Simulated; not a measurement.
# SO4ZnMg2Bi2Ca, PBE: a self-consistent calculation at fixed positions

Program: an electronic-structure code (development build), plane waves with its own PAW datasets. The cell is a stack of two films. It was generated, and needn't be a real material.

## Input

Lengths are in Å, energies in eV and positions fractional. Keys for the starting density, mixing and convergence are left out.

```yaml
crystal:
  lattice:
    - [4.800427, 0.022277, -0.020404]
    - [2.380921, -4.24569, 0.009505]
    - [-0.050343, -0.056146, 12.073088]
  atoms:
    - { symbol: S, position: [0.189824, 0.363318, 0.284289] }
    - { symbol: O, position: [0.00475, 0.177061, 0.239047] }
    - { symbol: O, position: [0.816133, 0.023202, 0.06379] }
    - { symbol: O, position: [0.961776, 0.697578, 0.25212] }
    - { symbol: O, position: [0.484773, 0.273263, 0.265321] }
    - { symbol: Zn, position: [0.831394, 0.016188, 0.214332] }
    - { symbol: Mg, position: [0.707437, 0.618815, 0.492776] }
    - { symbol: Mg, position: [0.024018, 0.968698, 0.896031] }
    - { symbol: Bi, position: [0.703171, 0.653875, 0.842489] }
    - { symbol: Bi, position: [0.988966, 0.995251, 0.548431] }
    - { symbol: Ca, position: [0.334102, 0.30326, 0.701184] }
kpoints:
  mp_grid: { grid: [4, 4, 2], shift: [0.0, 0.0, 0.0] }
magnetization:
  spin_polarized: false
scf:
  occupations: { method: gaussian, width: 0.0635 }
  lower_state_search: "off"
hamiltonian:
  pseudopotentials: { kind: paw }
  xc: pbe
basis:
  ecutwfc: 420
```

## Result

- Free energy: -36934.2308 eV per cell, -3357.6573 eV per atom (its zero depends on the PAW datasets)
- Energy extrapolated to zero smearing: -36934.2220 eV per cell
- Valence electrons: 102
- k-points at the start of the run: 20
- Spin: not polarised

Electrons near each atom are the smooth valence density's integral over a sphere (radii in Å: S 1.32, O 0.95, Zn 1.40, Mg 1.40, Bi 1.40, Ca 1.40). The spheres may overlap, only waves up to 11 Å⁻¹ are summed, and the values aren't ionic charges.

| Atom | Electrons |
|---|---|
| S 1 | 9.24 |
| O 2 | 6.20 |
| O 3 | 5.51 |
| O 4 | 6.34 |
| O 5 | 6.40 |
| Zn 6 | 16.74 |
| Mg 7 | 8.82 |
| Mg 8 | 8.89 |
| Bi 9 | 12.98 |
| Bi 10 | 13.00 |
| Ca 11 | 8.41 |

Long-wave Fourier components of the smooth valence density, as its integral over the cell times exp(-iG·r), in electrons:

| h k l | d, Å | Re | Im |
|---|---|---|---|
| 0 0 1 | 12.072 | -3.96 | -6.07 |
| 0 0 2 | 6.036 | -16.7 | 2.45 |
| 0 1 0 | 4.257 | 16.7 | -0.06 |
| 1 0 0 | 4.198 | 23.3 | 21.8 |
| 1 1 0 | 4.165 | 8.24 | 9.72 |
| 0 1 1 | 4.026 | -3.17 | -5.81 |
| 0 0 3 | 4.024 | -23.1 | 32.1 |
| 0 1 -1 | 4.003 | 17.5 | 9.79 |
| 1 0 -1 | 3.979 | -4.30 | 14.6 |
| 1 0 1 | 3.950 | 6.87 | -4.59 |
| 1 1 -1 | 3.941 | -13.1 | 9.39 |
| 1 1 1 | 3.934 | 18.6 | 0.71 |
| 0 1 2 | 3.494 | -6.68 | 3.20 |
| 1 0 -2 | 3.466 | 4.95 | 9.34 |

This state isn't known to be the ground state.
